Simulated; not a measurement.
# Tb2Ga2S8K2, r2SCAN: a self-consistent calculation at fixed positions

Program: an electronic-structure code (development build), plane waves with its own PAW datasets. The cell is a known structure type with other elements put in, then strained and with its atoms displaced. It was generated, and needn't be a real material.

## Input

Lengths are in Å, energies in eV and positions fractional. Keys for the starting density, mixing and convergence are left out.

```yaml
crystal:
  lattice:
    - [6.404017, 0.015768, 0.069863]
    - [0.016192, 6.843372, -0.023354]
    - [-2.547395, -0.035314, 8.022681]
  atoms:
    - { symbol: Tb, position: [0.221875, 0.142125, 0.545779] }
    - { symbol: Tb, position: [0.766348, 0.634564, 0.45261] }
    - { symbol: Ga, position: [0.226209, 0.599821, 0.329213] }
    - { symbol: Ga, position: [0.781864, 0.088475, 0.67712] }
    - { symbol: S, position: [0.015078, 0.870712, 0.291009] }
    - { symbol: S, position: [0.984687, 0.368706, 0.704384] }
    - { symbol: S, position: [0.028945, 0.866246, 0.72365] }
    - { symbol: S, position: [0.975076, 0.374594, 0.280196] }
    - { symbol: S, position: [0.58525, 0.094922, 0.84702] }
    - { symbol: S, position: [0.414663, 0.602161, 0.157106] }
    - { symbol: S, position: [0.574526, 0.041592, 0.429116] }
    - { symbol: S, position: [0.43478, 0.540372, 0.573907] }
    - { symbol: K, position: [0.269938, 0.119538, 0.072106] }
    - { symbol: K, position: [0.730887, 0.615491, 0.936225] }
kpoints:
  mp_grid: { grid: [3, 3, 3], shift: [0.5, 0.5, 0.5] }
magnetization:
  spin_polarized: false
scf:
  occupations: { method: fermi_dirac }
  lower_state_search: standard
hamiltonian:
  pseudopotentials: { kind: paw }
  xc: r2scan
basis:
  ecutwfc: 500
```

## Result

- Free energy: -37832.8168 eV per cell, -2702.3441 eV per atom (its zero depends on the PAW datasets)
- Energy extrapolated to zero smearing: -37832.6198 eV per cell
- Valence electrons: 130
- k-points at the start of the run: 14
- Spin: not polarised

Electrons near each atom are the smooth valence density's integral over a sphere (radii in Å: Tb 1.40, Ga 1.40, S 1.32, K 1.40). The spheres may overlap, only waves up to 11 Å⁻¹ are summed, and the values aren't ionic charges.

| Atom | Electrons |
|---|---|
| Tb 1 | 16.66 |
| Tb 2 | 16.67 |
| Ga 3 | 12.81 |
| Ga 4 | 12.79 |
| S 5 | 5.33 |
| S 6 | 5.34 |
| S 7 | 5.41 |
| S 8 | 5.41 |
| S 9 | 5.32 |
| S 10 | 5.36 |
| S 11 | 5.41 |
| S 12 | 5.44 |
| K 13 | 7.82 |
| K 14 | 7.81 |

Long-wave Fourier components of the smooth valence density, as its integral over the cell times exp(-iG·r), in electrons:

| h k l | d, Å | Re | Im |
|---|---|---|---|
| 0 0 1 | 8.050 | -38.0 | -0.33 |
| 0 1 0 | 6.843 | -0.29 | 0.35 |
| 1 0 0 | 6.125 | 8.86 | 0.22 |
| 1 0 -1 | 5.751 | 9.64 | -0.53 |
| 0 1 -1 | 5.232 | -16.5 | -20.2 |
| 0 1 1 | 5.196 | 17.9 | 20.5 |
| 1 1 0 | 4.569 | -13.1 | -6.49 |
| 1 -1 0 | 4.558 | 15.1 | -4.32 |
| 1 1 -1 | 4.419 | 7.40 | -1.00 |
| 1 -1 -1 | 4.387 | -7.30 | -3.48 |
| 1 0 1 | 4.306 | -24.7 | 1.02 |
| 0 0 2 | 4.025 | 7.37 | 0.24 |
| 1 0 -2 | 3.932 | -1.24 | 0.93 |
| 1 -1 1 | 3.648 | -9.23 | 1.81 |

This state isn't known to be the ground state.
